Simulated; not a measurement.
# Ni4C2, r2SCAN: a self-consistent calculation at fixed positions

Program: an electronic-structure code (development build), plane waves with its own PAW datasets. The cell is a known structure type with other elements put in, at an estimated volume. It was generated, and needn't be a real material.

## Input

Lengths are in Å, energies in eV and positions fractional. Keys for the starting density, mixing and convergence are left out.

```yaml
crystal:
  lattice:
    - [0.0, 3.053275, 3.053275]
    - [3.053275, 0.0, 3.053275]
    - [3.053275, 3.053275, 0.0]
  atoms:
    - { symbol: Ni, position: [0.625, 0.625, 0.625] }
    - { symbol: Ni, position: [0.125, 0.625, 0.625] }
    - { symbol: Ni, position: [0.625, 0.625, 0.125] }
    - { symbol: Ni, position: [0.625, 0.125, 0.625] }
    - { symbol: C, position: [0.0, 0.0, 0.0] }
    - { symbol: C, position: [0.25, 0.25, 0.25] }
kpoints:
  mp_grid: { grid: [5, 5, 5], shift: [0.0, 0.0, 0.0] }
magnetization:
  spin_polarized: false
scf:
  occupations: { method: fermi_dirac }
  lower_state_search: "off"
hamiltonian:
  pseudopotentials: { kind: paw }
  xc: r2scan
basis:
  ecutwfc: 500
```

## Result

- Free energy: -23871.9319 eV per cell, -3978.6553 eV per atom (its zero depends on the PAW datasets)
- Energy extrapolated to zero smearing: -23871.8683 eV per cell
- Valence electrons: 80
- k-points at the start of the run: 10
- Spin: not polarised

Electrons near each atom are the smooth valence density's integral over a sphere (radii in Å: Ni 1.38, C 1.06). The spheres may overlap, only waves up to 11 Å⁻¹ are summed, and the values aren't ionic charges.

| Atom | Electrons |
|---|---|
| Ni 1 | 18.65 |
| Ni 2 | 18.65 |
| Ni 3 | 18.65 |
| Ni 4 | 18.65 |
| C 5 | 3.14 |
| C 6 | 3.14 |

Long-wave Fourier components of the smooth valence density, as its integral over the cell times exp(-iG·r), in electrons:

| h k l | d, Å | Re | Im |
|---|---|---|---|
| 0 0 1 | 3.526 | -18.0 | 18.0 |
| 0 1 0 | 3.526 | -18.0 | 18.0 |
| 1 0 0 | 3.526 | -18.0 | 18.0 |
| 1 1 1 | 3.526 | -18.0 | -18.0 |
| 1 2 1 | 2.159 | 2.60 | 0.00 |
| 2 1 1 | 2.159 | 2.60 | 0.00 |
| 0 1 -1 | 2.159 | 2.60 | 0.00 |
| 1 0 -1 | 2.159 | 2.60 | 0.00 |
| 1 1 2 | 2.159 | 2.60 | 0.00 |
| 1 -1 0 | 2.159 | 2.60 | 0.00 |
| 0 1 2 | 1.841 | 14.6 | 14.6 |
| 0 2 1 | 1.841 | 14.6 | 14.6 |
| 1 0 2 | 1.841 | 14.6 | 14.6 |
| 1 1 -1 | 1.841 | 14.6 | -14.6 |

This state isn't known to be the ground state.
